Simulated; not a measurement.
# Sn2F4N4H8, a composed functional: a self-consistent calculation at fixed positions

Program: an electronic-structure code (development build), plane waves with its own PAW datasets. The cell is strained, with displaced atoms. It was generated, and needn't be a real material.

## Input

Lengths are in Å, energies in eV and positions fractional. Keys for the starting density, mixing and convergence are left out.

```yaml
crystal:
  lattice:
    - [-0.066383, 6.645811, -0.057086]
    - [5.296801, -1.716077, 0.007055]
    - [1.354771, 0.028686, -4.967562]
  atoms:
    - { symbol: Sn, position: [0.003805, 0.999763, 0.998957] }
    - { symbol: Sn, position: [0.496509, 0.998144, 0.003238] }
    - { symbol: F, position: [0.441859, 0.76619, 0.750157] }
    - { symbol: F, position: [0.936797, 0.762204, 0.758463] }
    - { symbol: F, position: [0.063863, 0.239906, 0.249402] }
    - { symbol: F, position: [0.562238, 0.237939, 0.252802] }
    - { symbol: "N", position: [0.306714, 0.217589, 0.764672] }
    - { symbol: "N", position: [0.806654, 0.213604, 0.770883] }
    - { symbol: "N", position: [0.195289, 0.788807, 0.226688] }
    - { symbol: "N", position: [0.701271, 0.784145, 0.239314] }
    - { symbol: H, position: [0.30714, 0.212818, 0.563146] }
    - { symbol: H, position: [0.80697, 0.216073, 0.567766] }
    - { symbol: H, position: [0.200598, 0.779519, 0.435981] }
    - { symbol: H, position: [0.69202, 0.78208, 0.431336] }
    - { symbol: H, position: [0.35849, 0.405725, 0.77214] }
    - { symbol: H, position: [0.853324, 0.40528, 0.774607] }
    - { symbol: H, position: [0.147938, 0.603213, 0.218415] }
    - { symbol: H, position: [0.648442, 0.601934, 0.2329] }
kpoints:
  mp_grid: { grid: [3, 4, 4], shift: [0.0, 0.0, 0.0] }
magnetization:
  spin_polarized: false
scf:
  occupations: { method: fermi_dirac }
  lower_state_search: "off"
hamiltonian:
  pseudopotentials: { kind: paw }
  xc: { exchange: r2scan, correlation: pbe }
basis:
  ecutwfc: 500
```

## Result

- Free energy: -16991.3331 eV per cell, -943.9630 eV per atom (its zero depends on the PAW datasets)
- Energy extrapolated to zero smearing: -16991.3331 eV per cell
- Valence electrons: 84
- k-points at the start of the run: 26
- Spin: not polarised

Electrons near each atom are the smooth valence density's integral over a sphere (radii in Å: Sn 1.40, F 0.96, N 1.02, H 0.66). The spheres may overlap, only waves up to 11 Å⁻¹ are summed, and the values aren't ionic charges.

| Atom | Electrons |
|---|---|
| Sn 1 | 12.54 |
| Sn 2 | 12.48 |
| F 3 | 6.76 |
| F 4 | 6.77 |
| F 5 | 6.76 |
| F 6 | 6.76 |
| N 7 | 5.37 |
| N 8 | 5.35 |
| N 9 | 5.39 |
| N 10 | 5.44 |
| H 11 | 0.90 |
| H 12 | 0.90 |
| H 13 | 0.86 |
| H 14 | 1.01 |
| H 15 | 0.98 |
| H 16 | 0.96 |
| H 17 | 1.01 |
| H 18 | 1.05 |

Long-wave Fourier components of the smooth valence density, as its integral over the cell times exp(-iG·r), in electrons:

| h k l | d, Å | Re | Im |
|---|---|---|---|
| 1 0 0 | 6.272 | -0.01 | -0.30 |
| 0 1 0 | 5.091 | 26.2 | 0.14 |
| 0 0 1 | 4.965 | 21.7 | -0.18 |
| 1 -1 0 | 4.807 | 0.23 | -0.49 |
| 0 1 1 | 4.145 | 13.7 | 0.49 |
| 1 0 1 | 4.093 | 0.55 | -0.48 |
| 1 -1 -1 | 3.802 | 0.05 | -0.76 |
| 1 0 -1 | 3.720 | 0.77 | -0.60 |
| 1 1 0 | 3.436 | -0.45 | -0.47 |
| 1 1 1 | 3.193 | 0.36 | -0.10 |
| 1 -1 1 | 3.186 | -0.45 | -0.42 |
| 2 -1 0 | 3.181 | 20.0 | 0.13 |
| 0 1 -1 | 3.161 | 22.5 | 0.47 |
| 2 0 0 | 3.136 | 19.2 | 0.10 |

This state isn't known to be the ground state.
